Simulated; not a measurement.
# Cl6, r2SCAN: a self-consistent calculation at fixed positions

Program: an electronic-structure code (development build), plane waves with its own PAW datasets. The cell is a known structure type with other elements put in, then strained and with its atoms displaced. It was generated, and needn't be a real material.

## Input

Lengths are in Å, energies in eV and positions fractional. Keys for the starting density, mixing and convergence are left out.

```yaml
crystal:
  lattice:
    - [-0.006501, 0.004048, 5.778982]
    - [5.816891, -0.00098, -0.006573]
    - [2.910787, 5.405713, -2.88898]
  atoms:
    - { symbol: Cl, position: [0.1064, 0.086602, 0.228198] }
    - { symbol: Cl, position: [0.898967, 0.917797, 0.778393] }
    - { symbol: Cl, position: [0.384628, 0.313148, 0.768098] }
    - { symbol: Cl, position: [0.614505, 0.670321, 0.220705] }
    - { symbol: Cl, position: [0.245544, 0.99371, 0.009363] }
    - { symbol: Cl, position: [0.73779, 0.997747, 0.998511] }
kpoints:
  mp_grid: { grid: [4, 4, 4], shift: [0.0, 0.5, 0.0] }
magnetization:
  spin_polarized: false
scf:
  occupations: { method: fermi_dirac, width: 0.0905 }
  lower_state_search: "off"
hamiltonian:
  pseudopotentials: { kind: paw }
  xc: r2scan
basis:
  ecutwfc: 500
```

## Result

- Free energy: -6492.4610 eV per cell, -1082.0768 eV per atom (its zero depends on the PAW datasets)
- Energy extrapolated to zero smearing: -6492.3837 eV per cell
- Valence electrons: 42
- k-points at the start of the run: 32
- Spin: not polarised

Electrons near each atom are the smooth valence density's integral over a sphere (radii in Å: Cl 1.28). The spheres may overlap, only waves up to 11 Å⁻¹ are summed, and the values aren't ionic charges.

| Atom | Electrons |
|---|---|
| Cl 1 | 6.19 |
| Cl 2 | 6.22 |
| Cl 3 | 6.20 |
| Cl 4 | 6.19 |
| Cl 5 | 6.39 |
| Cl 6 | 6.39 |

Long-wave Fourier components of the smooth valence density, as its integral over the cell times exp(-iG·r), in electrons:

| h k l | d, Å | Re | Im |
|---|---|---|---|
| 0 0 1 | 5.408 | 14.4 | -0.27 |
| 0 1 0 | 5.124 | 15.3 | -0.10 |
| 0 1 1 | 5.122 | 15.7 | 0.93 |
| 1 0 0 | 5.100 | 0.19 | -0.21 |
| 1 0 -1 | 5.094 | -0.37 | 0.33 |
| 1 -1 -1 | 4.104 | 0.23 | 0.26 |
| 1 1 0 | 4.095 | 0.94 | -0.28 |
| 1 -1 0 | 3.271 | 14.4 | -0.39 |
| 1 -1 -2 | 3.268 | -14.2 | 0.65 |
| 1 1 1 | 3.266 | -14.4 | -0.36 |
| 1 1 -1 | 3.264 | 14.6 | 0.09 |
| 0 1 -1 | 3.065 | 4.48 | 0.28 |
| 0 1 2 | 3.064 | 4.64 | 0.80 |
| 1 0 1 | 3.061 | 0.09 | 0.24 |

This state isn't known to be the ground state.
